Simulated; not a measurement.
# Pt4As12, a composed functional: a self-consistent calculation at fixed positions

Program: an electronic-structure code (development build), plane waves with its own PAW datasets. The cell is a known structure type with other elements put in, at an estimated volume, with no exact symmetry. It was generated, and needn't be a real material.

## Input

Lengths are in Å, energies in eV and positions fractional. Keys for the starting density, mixing and convergence are left out.

```yaml
crystal:
  lattice:
    - [-4.10797264, 4.31301096, 4.51463691]
    - [4.20865808, -3.91914482, 4.2214562]
    - [4.10203872, 3.91321191, -4.12077077]
  atoms:
    - { symbol: Pt, position: [0.504208, 0.507229, 0.506606] }
    - { symbol: Pt, position: [0.98787, 0.004139, 0.500528] }
    - { symbol: Pt, position: [0.512125, 0.01402, 0.99014] }
    - { symbol: Pt, position: [0.992495, 0.484171, 0.99154] }
    - { symbol: As, position: [0.492922, 0.149712, 0.369136] }
    - { symbol: As, position: [0.815876, 0.142535, 0.655358] }
    - { symbol: As, position: [0.504756, 0.843313, 0.64682] }
    - { symbol: As, position: [0.199276, 0.853045, 0.364708] }
    - { symbol: As, position: [0.3519, 0.483376, 0.125705] }
    - { symbol: As, position: [0.653007, 0.789699, 0.130735] }
    - { symbol: As, position: [0.646772, 0.502251, 0.855393] }
    - { symbol: As, position: [0.355019, 0.21556, 0.859523] }
    - { symbol: As, position: [0.142285, 0.345831, 0.492439] }
    - { symbol: As, position: [0.154083, 0.649912, 0.800466] }
    - { symbol: As, position: [0.861, 0.667793, 0.504053] }
    - { symbol: As, position: [0.854997, 0.328178, 0.199811] }
kpoints:
  mp_grid: { grid: [3, 3, 3], shift: [0.0, 0.0, 0.0] }
magnetization:
  spin_polarized: false
scf:
  occupations: { method: gaussian, width: 0.0221 }
  lower_state_search: "off"
hamiltonian:
  pseudopotentials: { kind: paw }
  xc: { exchange: r2scan, correlation: pbesol }
basis:
  ecutwfc: 500
```

## Result

- Free energy: -108644.6440 eV per cell, -6790.2903 eV per atom (its zero depends on the PAW datasets)
- Energy extrapolated to zero smearing: -108644.6428 eV per cell
- Valence electrons: 252
- k-points at the start of the run: 14
- Spin: not polarised

Electrons near each atom are the smooth valence density's integral over a sphere (radii in Å: Pt 1.40, As 1.40). The spheres may overlap, only waves up to 11 Å⁻¹ are summed, and the values aren't ionic charges.

| Atom | Electrons |
|---|---|
| Pt 1 | 17.53 |
| Pt 2 | 17.64 |
| Pt 3 | 17.50 |
| Pt 4 | 17.37 |
| As 5 | 14.24 |
| As 6 | 14.55 |
| As 7 | 14.54 |
| As 8 | 14.25 |
| As 9 | 14.45 |
| As 10 | 14.41 |
| As 11 | 14.53 |
| As 12 | 14.58 |
| As 13 | 14.40 |
| As 14 | 14.23 |
| As 15 | 14.29 |
| As 16 | 14.40 |

Long-wave Fourier components of the smooth valence density, as its integral over the cell times exp(-iG·r), in electrons:

| h k l | d, Å | Re | Im |
|---|---|---|---|
| 1 0 0 | 6.266 | -16.4 | 2.64 |
| 0 1 0 | 6.083 | -17.1 | -3.76 |
| 1 0 -1 | 5.941 | -20.8 | 4.22 |
| 1 -1 0 | 5.845 | -11.7 | 5.55 |
| 0 0 1 | 5.828 | -16.5 | 5.61 |
| 0 1 -1 | 5.710 | -19.4 | -2.94 |
| 1 1 -1 | 4.353 | -35.1 | 0.90 |
| 1 -1 -1 | 4.154 | -31.7 | 1.89 |
| 1 -1 1 | 4.100 | -34.8 | 0.69 |
| 1 1 0 | 3.634 | -14.0 | 1.81 |
| 2 0 -1 | 3.577 | -19.3 | -4.46 |
| 1 0 1 | 3.503 | -18.3 | -0.60 |
| 0 1 1 | 3.486 | -22.5 | -5.64 |
| 2 -1 0 | 3.483 | -21.1 | 6.58 |

This state isn't known to be the ground state.
